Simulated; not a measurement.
# Hf2Ce2Si2, PBE: a self-consistent calculation at fixed positions

Program: an electronic-structure code (development build), plane waves with its own PAW datasets. The cell is a known structure type with other elements put in, then strained and with its atoms displaced. It was generated, and needn't be a real material.

## Input

Lengths are in Å, energies in eV and positions fractional. Keys for the starting density, mixing and convergence are left out.

```yaml
crystal:
  lattice:
    - [-0.216262, 4.277324, 0.059642]
    - [4.338519, -0.216262, 0.051733]
    - [1.966094, 1.920968, -7.948737]
  atoms:
    - { symbol: Hf, position: [0.461721, 0.984256, 0.019597] }
    - { symbol: Hf, position: [0.985621, 0.510426, 0.994508] }
    - { symbol: Ce, position: [0.331453, 0.292792, 0.359981] }
    - { symbol: Ce, position: [0.577412, 0.630949, 0.661929] }
    - { symbol: Si, position: [0.035568, 0.133874, 0.72848] }
    - { symbol: Si, position: [0.805086, 0.83306, 0.269292] }
kpoints:
  mp_grid: { grid: [4, 4, 3], shift: [0.5, 0.5, 0.5] }
magnetization:
  spin_polarized: false
scf:
  occupations: { method: fermi_dirac }
  lower_state_search: "off"
hamiltonian:
  pseudopotentials: { kind: paw }
  xc: pbe
basis:
  ecutwfc: 420
```

## Result

- Free energy: -45867.5192 eV per cell, -7644.5865 eV per atom (its zero depends on the PAW datasets)
- Energy extrapolated to zero smearing: -45867.2525 eV per cell
- Valence electrons: 84
- k-points at the start of the run: 24
- Spin: not polarised

Electrons near each atom are the smooth valence density's integral over a sphere (radii in Å: Hf 1.40, Ce 1.40, Si 1.40). The spheres may overlap, only waves up to 11 Å⁻¹ are summed, and the values aren't ionic charges.

| Atom | Electrons |
|---|---|
| Hf 1 | 23.96 |
| Hf 2 | 23.95 |
| Ce 3 | 9.35 |
| Ce 4 | 9.35 |
| Si 5 | 3.29 |
| Si 6 | 3.32 |

Long-wave Fourier components of the smooth valence density, as its integral over the cell times exp(-iG·r), in electrons:

| h k l | d, Å | Re | Im |
|---|---|---|---|
| 0 0 1 | 8.000 | 35.6 | -1.32 |
| 0 1 0 | 4.199 | -4.32 | 2.03 |
| 1 0 0 | 4.147 | -6.38 | -4.34 |
| 0 1 1 | 4.145 | -2.81 | -0.51 |
| 1 0 1 | 4.087 | -0.05 | 0.86 |
| 0 0 2 | 4.000 | 31.7 | -3.03 |
| 0 1 -1 | 3.401 | 7.35 | 9.10 |
| 1 0 -1 | 3.377 | 9.18 | -2.98 |
| 0 1 2 | 3.316 | 7.96 | -1.99 |
| 1 0 2 | 3.282 | 6.82 | 3.14 |
| 1 -1 0 | 3.199 | -23.7 | -3.86 |
| 1 -1 -1 | 2.973 | -36.5 | -6.87 |
| 1 -1 1 | 2.967 | -41.8 | -3.73 |
| 1 1 1 | 2.892 | -24.6 | 0.00 |

This state isn't known to be the ground state.
